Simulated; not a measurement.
# La2Co2AlC, revPBE with spin-orbit coupling: a self-consistent calculation at fixed positions

Program: an electronic-structure code (development build), plane waves with its own PAW datasets. The cell is strained, with displaced atoms. It was generated, and needn't be a real material.

## Input

Lengths are in Å, energies in eV and positions fractional. Keys for the starting density, mixing and convergence are left out.

```yaml
crystal:
  lattice:
    - [-2.096303, 3.079821, 4.569827]
    - [4.168436, -0.001616, -0.010038]
    - [2.093942, 3.071418, -4.565261]
  atoms:
    - { symbol: La, position: [0.205188, 0.666943, 0.832265] }
    - { symbol: La, position: [0.817093, 0.328865, 0.207436] }
    - { symbol: Co, position: [0.289688, 0.028138, 0.288157], spin: 3, spin_axis: [0.35567, 0.52171, -0.77545] }
    - { symbol: Co, position: [0.695383, 0.003314, 0.701887], spin: 3, spin_axis: [0.35567, 0.52171, -0.77545] }
    - { symbol: Al, position: [0.502165, 0.480551, 0.485895] }
    - { symbol: C, position: [0.991747, 0.033432, 0.996001] }
kpoints:
  mp_grid: { grid: [4, 5, 4], shift: [0.0, 0.0, 0.5] }
magnetization:
  noncollinear: true
  spin_orbit: true
scf:
  occupations: { method: cold, width: 0.0279 }
hamiltonian:
  pseudopotentials: { kind: paw_fr }
  xc: revpbe
basis:
  ecutwfc: 420
```

## Result

- Free energy: -23577.4747 eV per cell, -3929.5791 eV per atom (its zero depends on the PAW datasets)
- Energy extrapolated to zero smearing: -23577.4747 eV per cell
- Valence electrons: 63
- k-points at the start of the run: 80
- Spin: spinor wavefunctions, with every site's spin moment under 0.01 μB

Electrons near each atom are the smooth valence density's integral over a sphere (radii in Å: La 1.40, Co 1.39, Al 1.40, C 1.06). The spheres may overlap, only waves up to 11 Å⁻¹ are summed, and the values aren't ionic charges.

| Atom | Electrons |
|---|---|
| La 1 | 8.26 |
| La 2 | 8.23 |
| Co 3 | 17.16 |
| Co 4 | 17.11 |
| Al 5 | 2.36 |
| C 6 | 3.90 |

Long-wave Fourier components of the smooth valence density, as its integral over the cell times exp(-iG·r), in electrons:

| h k l | d, Å | Re | Im |
|---|---|---|---|
| 1 0 0 | 5.104 | -2.20 | -0.58 |
| 0 0 1 | 5.097 | -0.91 | -1.05 |
| 1 0 -1 | 4.562 | 24.5 | -0.17 |
| 1 -1 -1 | 3.798 | 26.9 | 4.08 |
| 0 1 0 | 3.785 | 24.1 | -3.61 |
| 1 -1 0 | 3.452 | -12.1 | 0.53 |
| 0 1 1 | 3.450 | -15.6 | 1.43 |
| 1 0 1 | 3.076 | -10.3 | -3.08 |
| 2 -1 -1 | 2.759 | 2.40 | -0.57 |
| 1 -1 -2 | 2.756 | 0.28 | 0.61 |
| 1 1 0 | 2.747 | -1.90 | -0.07 |
| 0 1 -1 | 2.747 | 2.05 | 0.70 |
| 2 0 -1 | 2.728 | -11.7 | -0.19 |
| 1 0 -2 | 2.725 | -9.95 | -0.94 |

This state isn't known to be the ground state.
